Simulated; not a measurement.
# Cu4Tm3Ge4, PBE: a self-consistent calculation at fixed positions

Program: an electronic-structure code (development build), plane waves with its own PAW datasets. The cell is disordered. It was generated, and needn't be a real material.

## Input

Lengths are in Å, energies in eV and positions fractional. Keys for the starting density, mixing and convergence are left out.

```yaml
crystal:
  lattice:
    - [5.600869, -0.747845, -0.817535]
    - [0.607536, 6.84562, -0.576563]
    - [-0.724959, 0.507411, 5.20729]
  atoms:
    - { symbol: Cu, position: [0.49975, 0.587918, 0.877814] }
    - { symbol: Cu, position: [0.90854, 0.613486, 0.522576] }
    - { symbol: Cu, position: [0.464056, 0.572443, 0.346434] }
    - { symbol: Cu, position: [0.265278, 0.005534, 0.930315] }
    - { symbol: Tm, position: [0.669192, 0.251334, 0.171655] }
    - { symbol: Tm, position: [0.209011, 0.293129, 0.551716] }
    - { symbol: Ge, position: [0.62761, 0.855319, 0.190521] }
    - { symbol: Ge, position: [0.715675, 0.346832, 0.686372] }
    - { symbol: Ge, position: [0.085325, 0.302752, 0.013441] }
    - { symbol: Ge, position: [0.8783, 0.986158, 0.588529] }
    - { symbol: Tm, position: [0.003178, 0.691639, 0.052021] }
kpoints:
  mp_grid: { grid: [4, 3, 4], shift: [0.5, 0.0, 0.5] }
magnetization:
  spin_polarized: false
scf:
  occupations: { method: fermi_dirac }
  lower_state_search: "off"
hamiltonian:
  pseudopotentials: { kind: paw }
  xc: pbe
basis:
  ecutwfc: 420
```

## Result

- Free energy: -82414.1975 eV per cell, -7492.1998 eV per atom (its zero depends on the PAW datasets)
- Energy extrapolated to zero smearing: -82413.6582 eV per cell
- Valence electrons: 201
- k-points at the start of the run: 24
- Spin: not polarised

Electrons near each atom are the smooth valence density's integral over a sphere (radii in Å: Cu 1.40, Tm 1.40, Ge 1.40). The spheres may overlap, only waves up to 11 Å⁻¹ are summed, and the values aren't ionic charges.

| Atom | Electrons |
|---|---|
| Cu 1 | 18.58 |
| Cu 2 | 18.72 |
| Cu 3 | 18.73 |
| Cu 4 | 18.70 |
| Tm 5 | 21.18 |
| Tm 6 | 21.10 |
| Ge 7 | 13.33 |
| Ge 8 | 13.43 |
| Ge 9 | 13.32 |
| Ge 10 | 13.10 |
| Tm 11 | 21.05 |

Long-wave Fourier components of the smooth valence density, as the integral over the cell of the density times exp(-iG·r), in electrons:

| h k l | d, Å | Re | Im |
|---|---|---|---|
| 0 1 0 | 6.893 | -31.2 | -4.75 |
| 1 0 0 | 5.464 | 2.25 | 9.05 |
| 0 0 1 | 5.057 | 11.9 | -4.63 |
| 1 0 -1 | 4.397 | -23.7 | -26.5 |
| 1 -1 0 | 4.352 | 19.2 | -8.90 |
| 1 1 0 | 4.215 | 1.03 | -4.21 |
| 0 1 -1 | 4.095 | 6.59 | 8.47 |
| 0 1 1 | 4.061 | 24.4 | 12.7 |
| 1 -1 -1 | 3.739 | -33.5 | -30.0 |
| 1 1 -1 | 3.676 | -8.83 | -13.4 |
| 0 2 0 | 3.446 | -14.3 | -16.3 |
| 1 0 1 | 3.271 | 6.01 | 3.10 |
| 1 -1 1 | 2.984 | -11.1 | -0.33 |
| 1 -2 0 | 2.959 | -17.5 | -11.6 |

This state isn't known to be the ground state. Spin polarisation was switched off, and a magnetic state may lie much lower.
